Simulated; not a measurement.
# Fe2B2I, BLYP: a self-consistent calculation at fixed positions

Program: an electronic-structure code (development build), plane waves with its own PAW datasets. The cell is a known structure type with other elements put in, then strained and with its atoms displaced. It was generated, and needn't be a real material.

## Input

Lengths are in Å, energies in eV and positions fractional. Keys for the starting density, mixing and convergence are left out.

```yaml
crystal:
  lattice:
    - [-0.000385, 3.817673, -0.027485]
    - [3.851251, -0.000385, 0.004899]
    - [1.918908, 1.945252, -5.134562]
  atoms:
    - { symbol: Fe, position: [0.727321, 0.270561, 0.524915] }
    - { symbol: Fe, position: [0.268448, 0.760616, 0.483905] }
    - { symbol: B, position: [0.367714, 0.385142, 0.267223] }
    - { symbol: B, position: [0.586351, 0.598216, 0.736644] }
    - { symbol: I, position: [0.013133, 0.970795, 0.978852] }
kpoints:
  mp_grid: { grid: [5, 5, 4], shift: [0.5, 0.0, 0.5] }
magnetization:
  spin_polarized: false
scf:
  occupations: { method: fermi_dirac }
  lower_state_search: "off"
hamiltonian:
  pseudopotentials: { kind: paw }
  xc: blyp
basis:
  ecutwfc: 420
```

## Result

- Free energy: -16813.9416 eV per cell, -3362.7883 eV per atom (its zero depends on the PAW datasets)
- Energy extrapolated to zero smearing: -16813.8155 eV per cell
- Valence electrons: 55
- k-points at the start of the run: 50
- Spin: not polarised

Electrons near each atom are the smooth valence density's integral over a sphere (radii in Å: Fe 1.40, B 1.15, I 1.40). The spheres may overlap, only waves up to 11 Å⁻¹ are summed, and the values aren't ionic charges.

| Atom | Electrons |
|---|---|
| Fe 1 | 15.75 |
| Fe 2 | 15.69 |
| B 3 | 2.47 |
| B 4 | 2.57 |
| I 5 | 14.96 |

Long-wave Fourier components of the smooth valence density, as its integral over the cell times exp(-iG·r), in electrons:

| h k l | d, Å | Re | Im |
|---|---|---|---|
| 0 0 1 | 5.123 | -14.7 | 2.59 |
| 0 1 0 | 3.608 | 7.86 | 2.02 |
| 0 1 1 | 3.602 | 13.2 | 2.98 |
| 1 0 1 | 3.594 | 9.67 | 0.33 |
| 1 0 0 | 3.561 | 5.59 | -1.35 |
| 1 -1 0 | 2.711 | -10.1 | -4.60 |
| 1 1 1 | 2.711 | -10.4 | 4.98 |
| 1 0 2 | 2.564 | 13.0 | 1.72 |
| 0 0 2 | 2.561 | 26.5 | 1.21 |
| 0 1 -1 | 2.558 | 8.17 | 0.69 |
| 0 1 2 | 2.552 | 3.75 | 4.76 |
| 1 0 -1 | 2.527 | 15.2 | -1.39 |
| 1 -1 1 | 2.408 | 27.5 | 0.54 |
| 1 1 2 | 2.405 | 26.0 | 0.02 |

This state isn't known to be the ground state.
